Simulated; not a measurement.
# Na2H6O6Sn, PBE: a self-consistent calculation at fixed positions

Program: an electronic-structure code (development build), plane waves with its own PAW datasets. The cell is a crystal's, with a point defect. It was generated, and needn't be a real material.

## Input

Lengths are in Å, energies in eV and positions fractional. Keys for the starting density, mixing and convergence are left out.

```yaml
crystal:
  lattice:
    - [2.993412, 1.839534, 4.703318]
    - [-2.997672, 1.699613, 4.756813]
    - [-0.123305, -3.514266, 4.721033]
  atoms:
    - { symbol: Na, position: [0.309149, 0.314777, 0.368066] }
    - { symbol: Na, position: [0.670278, 0.677515, 0.688685] }
    - { symbol: H, position: [0.439842, 0.148206, 0.862027] }
    - { symbol: H, position: [0.863359, 0.414352, 0.156329] }
    - { symbol: H, position: [0.174981, 0.870519, 0.41362] }
    - { symbol: O, position: [0.592565, 0.827932, 0.129358] }
    - { symbol: H, position: [0.113264, 0.616491, 0.807536] }
    - { symbol: H, position: [0.821957, 0.148307, 0.592142] }
    - { symbol: Sn, position: [0.022087, 0.983013, 0.978423] }
    - { symbol: O, position: [0.371694, 0.093066, 0.785884] }
    - { symbol: O, position: [0.795207, 0.366838, 0.090308] }
    - { symbol: H, position: [0.098528, 0.781969, 0.35744] }
    - { symbol: O, position: [0.60956, 0.9275, 0.212731] }
    - { symbol: O, position: [0.236393, 0.625225, 0.909585] }
    - { symbol: O, position: [0.935293, 0.19586, 0.620807] }
kpoints:
  mp_grid: { grid: [4, 4, 4], shift: [0.5, 0.5, 0.5] }
magnetization:
  spin_polarized: false
scf:
  occupations: { method: fermi_dirac }
  lower_state_search: "off"
hamiltonian:
  pseudopotentials: { kind: paw }
  xc: pbe
basis:
  ecutwfc: 420
```

## Result

- Free energy: -12486.6487 eV per cell, -832.4432 eV per atom (its zero depends on the PAW datasets)
- Energy extrapolated to zero smearing: -12486.5635 eV per cell
- Valence electrons: 74
- k-points at the start of the run: 32
- Spin: not polarised

Electrons near each atom are the smooth valence density's integral over a sphere (radii in Å: Na 1.40, H 0.66, O 0.95, Sn 1.40). The spheres may overlap, only waves up to 11 Å⁻¹ are summed, and the values aren't ionic charges.

| Atom | Electrons |
|---|---|
| Na 1 | 8.40 |
| Na 2 | 8.34 |
| H 3 | 1.12 |
| H 4 | 1.39 |
| H 5 | 0.60 |
| O 6 | 7.01 |
| H 7 | 0.69 |
| H 8 | 1.14 |
| Sn 9 | 12.63 |
| O 10 | 5.89 |
| O 11 | 5.92 |
| H 12 | 0.64 |
| O 13 | 7.03 |
| O 14 | 5.71 |
| O 15 | 5.91 |

Long-wave Fourier components of the smooth valence density, as its integral over the cell times exp(-iG·r), in electrons:

| h k l | d, Å | Re | Im |
|---|---|---|---|
| 1 0 0 | 4.953 | 0.76 | 1.60 |
| 0 0 1 | 4.941 | 13.4 | 2.95 |
| 0 1 0 | 4.831 | 10.7 | -0.05 |
| 1 1 1 | 4.726 | 18.2 | 5.20 |
| 0 1 1 | 4.281 | 5.32 | 8.59 |
| 1 1 0 | 4.243 | -2.85 | -7.21 |
| 1 0 1 | 4.110 | 7.61 | 6.48 |
| 1 0 -1 | 3.097 | 3.26 | -2.84 |
| 1 -1 0 | 2.993 | 9.31 | 6.35 |
| 0 1 -1 | 2.974 | 9.57 | 7.71 |
| 1 1 2 | 2.937 | 0.86 | 3.64 |
| 1 2 1 | 2.936 | -5.40 | 0.88 |
| 2 1 1 | 2.930 | 6.71 | -0.95 |
| 1 -1 -1 | 2.618 | -9.94 | -4.34 |

This state isn't known to be the ground state.
